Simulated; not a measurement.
# Cd2In4Se8, r2SCAN: a self-consistent calculation at fixed positions

Program: an electronic-structure code (development build), plane waves with its own PAW datasets. The cell is a known structure type with other elements put in, at an estimated volume. It was generated, and needn't be a real material.

## Input

Lengths are in Å, energies in eV and positions fractional. Keys for the starting density, mixing and convergence are left out.

```yaml
crystal:
  lattice:
    - [0.0, 5.756456, 5.756456]
    - [5.756456, 0.0, 5.756456]
    - [5.756456, 5.756456, 0.0]
  atoms:
    - { symbol: Cd, position: [0.0, 0.0, 0.0] }
    - { symbol: Cd, position: [0.25, 0.25, 0.25] }
    - { symbol: In, position: [0.625, 0.625, 0.625] }
    - { symbol: In, position: [0.125, 0.625, 0.625] }
    - { symbol: In, position: [0.625, 0.625, 0.125] }
    - { symbol: In, position: [0.625, 0.125, 0.625] }
    - { symbol: Se, position: [0.3894, 0.3894, 0.3894] }
    - { symbol: Se, position: [0.4182, 0.8606, 0.8606] }
    - { symbol: Se, position: [0.3894, 0.3894, 0.8318] }
    - { symbol: Se, position: [0.8606, 0.4182, 0.8606] }
    - { symbol: Se, position: [0.8318, 0.3894, 0.3894] }
    - { symbol: Se, position: [0.8606, 0.8606, 0.8606] }
    - { symbol: Se, position: [0.3894, 0.8318, 0.3894] }
    - { symbol: Se, position: [0.8606, 0.8606, 0.4182] }
kpoints:
  mp_grid: { grid: [3, 3, 3], shift: [0.0, 0.0, 0.0] }
magnetization:
  spin_polarized: false
scf:
  occupations: { method: fermi_dirac, width: 0.0161 }
  lower_state_search: "off"
hamiltonian:
  pseudopotentials: { kind: paw }
  xc: r2scan
basis:
  ecutwfc: 500
```

## Result

- Free energy: -82818.1776 eV per cell, -5915.5841 eV per atom (its zero depends on the PAW datasets)
- Energy extrapolated to zero smearing: -82818.1776 eV per cell
- Valence electrons: 220
- k-points at the start of the run: 4
- Spin: not polarised

Electrons near each atom are the smooth valence density's integral over a sphere (radii in Å: Cd 1.40, In 1.40, Se 1.40). The spheres may overlap, only waves up to 11 Å⁻¹ are summed, and the values aren't ionic charges.

| Atom | Electrons |
|---|---|
| Cd 1 | 18.57 |
| Cd 2 | 18.57 |
| In 3 | 11.37 |
| In 4 | 11.37 |
| In 5 | 11.37 |
| In 6 | 11.37 |
| Se 7 | 15.08 |
| Se 8 | 15.08 |
| Se 9 | 15.08 |
| Se 10 | 15.08 |
| Se 11 | 15.08 |
| Se 12 | 15.08 |
| Se 13 | 15.08 |
| Se 14 | 15.08 |

Long-wave Fourier components of the smooth valence density, as the integral over the cell of the density times exp(-iG·r), in electrons:

| h k l | d, Å | Re | Im |
|---|---|---|---|
| 0 0 1 | 6.647 | -9.02 | 9.02 |
| 0 1 0 | 6.647 | -9.02 | 9.02 |
| 1 0 0 | 6.647 | -9.02 | 9.02 |
| 1 1 1 | 6.647 | -9.02 | -9.02 |
| 1 2 1 | 4.070 | 34.8 | 0.00 |
| 2 1 1 | 4.070 | 34.8 | 0.00 |
| 0 1 -1 | 4.070 | 34.8 | 0.00 |
| 1 0 -1 | 4.070 | 34.8 | 0.00 |
| 1 1 2 | 4.070 | 34.8 | 0.00 |
| 1 -1 0 | 4.070 | 34.8 | 0.00 |
| 0 1 2 | 3.471 | 23.4 | 23.4 |
| 0 2 1 | 3.471 | 23.4 | 23.4 |
| 1 0 2 | 3.471 | 23.4 | 23.4 |
| 1 2 2 | 3.471 | 23.4 | -23.4 |

This state isn't known to be the ground state.
